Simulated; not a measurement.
# Si2Ir2Er, PBE: a self-consistent calculation at fixed positions

Program: an electronic-structure code (development build), plane waves with its own PAW datasets. The cell is a known structure type with other elements put in, at an estimated volume. It was generated, and needn't be a real material.

## Input

Lengths are in Å, energies in eV and positions fractional. Keys for the starting density, mixing and convergence are left out.

```yaml
crystal:
  lattice:
    - [0.0, 4.01365978, 0.0]
    - [4.01365978, 0.0, 0.0]
    - [2.00682989, 2.00682989, -5.02344691]
  atoms:
    - { symbol: Si, position: [0.373, 0.373, 0.254] }
    - { symbol: Si, position: [0.627, 0.627, 0.746] }
    - { symbol: Ir, position: [0.75, 0.25, 0.5], spin: 1, spin_axis: [0.34782, 0.34782, -0.87066] }
    - { symbol: Ir, position: [0.25, 0.75, 0.5], spin: -1, spin_axis: [0.34782, 0.34782, -0.87066] }
    - { symbol: Er, position: [0.0, 0.0, 0.0], spin: 3, spin_axis: [0.34782, 0.34782, -0.87066] }
kpoints:
  mp_grid: { grid: [5, 5, 4], shift: [0.0, 0.0, 0.0] }
magnetization:
  noncollinear: true
  spin_orbit: false
scf:
  occupations: { method: methfessel_paxton, width: 0.1964 }
hamiltonian:
  pseudopotentials: { kind: paw }
  xc: pbe
basis:
  ecutwfc: 420
```

## Result

- Free energy: -37234.4724 eV per cell, -7446.8945 eV per atom (its zero depends on the PAW datasets)
- Energy extrapolated to zero smearing: -37234.4707 eV per cell
- Valence electrons: 64
- k-points at the start of the run: 33
- Spin: spinor wavefunctions
- Total spin moment of the cell: about (0.9, 0.9, -2.2) μB

Electrons near each atom are the smooth valence density's integral over a sphere (radii in Å: Si 1.40, Ir 1.40, Er 1.40). The spheres may overlap, only waves up to 11 Å⁻¹ are summed, and the values aren't ionic charges. The spin moments are the program's own, under a smooth weight round each atom that overlaps its neighbours', so an atom can show some of a neighbour's spin and they needn't add up to the total.

| Atom | Electrons | Spin moment (x, y, z), μB |
|---|---|---|
| Si 1 | 4.18 | 0.00, 0.00, 0.00 |
| Si 2 | 4.18 | 0.00, 0.00, 0.00 |
| Ir 3 | 16.39 | 0.00, 0.00, 0.00 |
| Ir 4 | 16.39 | 0.00, 0.00, 0.00 |
| Er 5 | 19.94 | 0.87, 0.87, -2.18 |

Long-wave Fourier components of the smooth valence density, as its integral over the cell times exp(-iG·r), in electrons:

| h k l | d, Å | Re | Im |
|---|---|---|---|
| 0 0 1 | 5.023 | -9.48 | 0.00 |
| 0 1 0 | 3.727 | 13.9 | 0.00 |
| 0 1 1 | 3.727 | 13.9 | 0.00 |
| 1 0 0 | 3.727 | 13.9 | 0.00 |
| 1 0 1 | 3.727 | 13.9 | 0.00 |
| 1 1 1 | 2.838 | -3.11 | 0.00 |
| 1 -1 0 | 2.838 | -3.11 | 0.00 |
| 0 1 2 | 2.571 | 13.9 | 0.00 |
| 0 1 -1 | 2.571 | 13.9 | 0.00 |
| 1 0 2 | 2.571 | 13.9 | 0.00 |
| 1 0 -1 | 2.571 | 13.9 | 0.00 |
| 0 0 2 | 2.512 | 27.6 | 0.00 |
| 1 1 0 | 2.471 | 28.3 | 0.00 |
| 1 1 2 | 2.471 | 28.3 | 0.00 |

A later search on this cell and these settings reached a state 2.7 meV per atom lower, so the state above isn't the ground state. An open f shell has many self-consistent states, and a run often ends in a higher one.
